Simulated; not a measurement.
# SnScNi2, PBE: a self-consistent calculation at fixed positions

Program: an electronic-structure code (development build), plane waves with its own PAW datasets. The cell is a known structure type with other elements put in, at an estimated volume, with no exact symmetry. It was generated, and needn't be a real material.

## Input

Lengths are in Å, energies in eV and positions fractional. Keys for the starting density, mixing and convergence are left out.

```yaml
crystal:
  lattice:
    - [0.003578, 3.131215, 3.133916]
    - [3.152572, -0.002734, 3.140229]
    - [3.149397, 3.134353, 0.000441]
  atoms:
    - { symbol: Sn, position: [0.007757, 0.982138, 0.005365] }
    - { symbol: Sc, position: [0.506527, 0.466335, 0.484484] }
    - { symbol: Ni, position: [0.242983, 0.296042, 0.219057], spin: 1.61, spin_axis: [0.0, 0.0, 1.0] }
    - { symbol: Ni, position: [0.746052, 0.746248, 0.769985], spin: 1.61, spin_axis: [0.86603, 0.0, -0.5] }
kpoints:
  mp_grid: { grid: [5, 5, 5], shift: [0.0, 0.0, 0.0] }
magnetization:
  noncollinear: true
  spin_orbit: false
scf:
  occupations: { method: fermi_dirac, width: 0.0299 }
hamiltonian:
  pseudopotentials: { kind: paw }
  xc: pbe
basis:
  ecutwfc: 420
```

## Result

The moments were held by a constraint that the input above leaves out: spin_locking {"lock_directions": true}.

- Free energy: -19841.4161 eV per cell, -4960.3540 eV per atom (its zero depends on the PAW datasets)
- Energy extrapolated to zero smearing: -19841.4103 eV per cell
- Valence electrons: 61
- k-points at the start of the run: 63
- Spin: spinor wavefunctions, with every site's spin moment under 0.01 μB

Electrons near each atom are the smooth valence density's integral over a sphere (radii in Å: Sn 1.40, Sc 1.40, Ni 1.38). The spheres may overlap, only waves up to 11 Å⁻¹ are summed, and the values aren't ionic charges.

| Atom | Electrons |
|---|---|
| Sn 1 | 12.46 |
| Sc 2 | 9.78 |
| Ni 3 | 17.75 |
| Ni 4 | 17.72 |

Long-wave Fourier components of the smooth valence density, as the integral over the cell of the density times exp(-iG·r), in electrons:

| h k l | d, Å | Re | Im |
|---|---|---|---|
| 0 1 0 | 3.631 | -2.37 | 0.11 |
| 1 1 1 | 3.626 | 1.99 | -1.66 |
| 0 0 1 | 3.626 | 6.87 | -0.87 |
| 1 0 0 | 3.621 | 2.39 | -0.14 |
| 0 1 1 | 3.149 | -13.0 | 5.48 |
| 1 1 0 | 3.137 | -12.5 | 4.40 |
| 1 0 1 | 3.134 | -12.4 | -2.23 |
| 1 2 1 | 2.225 | 32.1 | -1.44 |
| 1 1 2 | 2.222 | 32.6 | 0.95 |
| 1 -1 0 | 2.221 | 32.5 | 1.64 |
| 1 0 -1 | 2.220 | 33.0 | -0.72 |
| 0 1 -1 | 2.219 | 31.8 | -2.22 |
| 2 1 1 | 2.215 | 33.1 | 0.25 |
| 0 2 1 | 1.899 | 4.41 | -1.67 |
